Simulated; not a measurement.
# Y2O2Br2, r2SCAN with spin-orbit coupling: a self-consistent calculation at fixed positions

Program: an electronic-structure code (development build), plane waves with its own PAW datasets. The cell is a known structure type with other elements put in, at an estimated volume. It was generated, and needn't be a real material.

## Input

Lengths are in Å, energies in eV and positions fractional. Keys for the starting density, mixing and convergence are left out.

```yaml
crystal:
  lattice:
    - [4.106406, 0.0, 0.0]
    - [0.0, 4.106406, 0.0]
    - [0.0, 0.0, 7.290481]
  atoms:
    - { symbol: "Y", position: [0.0, 0.5, 0.164] }
    - { symbol: "Y", position: [0.5, 0.0, 0.836] }
    - { symbol: O, position: [0.0, 0.0, 0.0] }
    - { symbol: O, position: [0.5, 0.5, 0.0] }
    - { symbol: Br, position: [0.0, 0.5, 0.635] }
    - { symbol: Br, position: [0.5, 0.0, 0.365] }
kpoints:
  mp_grid: { grid: [5, 5, 3], shift: [0.5, 0.5, 0.0] }
magnetization:
  noncollinear: true
  spin_orbit: true
scf:
  occupations: { method: fermi_dirac }
hamiltonian:
  pseudopotentials: { kind: paw_fr }
  xc: r2scan
basis:
  ecutwfc: 500
```

## Result

- Free energy: -14439.3983 eV per cell, -2406.5664 eV per atom (its zero depends on the PAW datasets)
- Energy extrapolated to zero smearing: -14439.3983 eV per cell
- Valence electrons: 48
- k-points at the start of the run: 12
- Spin: spinor wavefunctions, with every site's spin moment under 0.01 μB

Electrons near each atom are the smooth valence density's integral over a sphere (radii in Å: Y 1.40, O 0.95, Br 1.40). The spheres may overlap, only waves up to 11 Å⁻¹ are summed, and the values aren't ionic charges.

| Atom | Electrons |
|---|---|
| Y 1 | 8.68 |
| Y 2 | 8.68 |
| O 3 | 5.69 |
| O 4 | 5.69 |
| Br 5 | 6.14 |
| Br 6 | 6.14 |

Long-wave Fourier components of the smooth valence density, as its integral over the cell times exp(-iG·r), in electrons:

| h k l | d, Å | Re | Im |
|---|---|---|---|
| 0 0 1 | 7.290 | 13.2 | 0.00 |
| 0 0 2 | 3.645 | 3.45 | 0.00 |
| 0 1 1 | 3.578 | 0.00 | 4.80 |
| 0 1 -1 | 3.578 | 0.00 | -4.80 |
| 1 0 1 | 3.578 | 0.00 | -4.80 |
| 1 0 -1 | 3.578 | 0.00 | 4.80 |
| 1 1 0 | 2.904 | -6.41 | 0.00 |
| 1 -1 0 | 2.904 | -6.41 | 0.00 |
| 0 1 2 | 2.726 | 0.00 | 13.0 |
| 0 1 -2 | 2.726 | 0.00 | -13.0 |
| 1 0 2 | 2.726 | 0.00 | -13.0 |
| 1 0 -2 | 2.726 | 0.00 | 13.0 |
| 1 1 1 | 2.698 | 6.83 | 0.00 |
| 1 1 -1 | 2.698 | 6.83 | 0.00 |

This state isn't known to be the ground state.
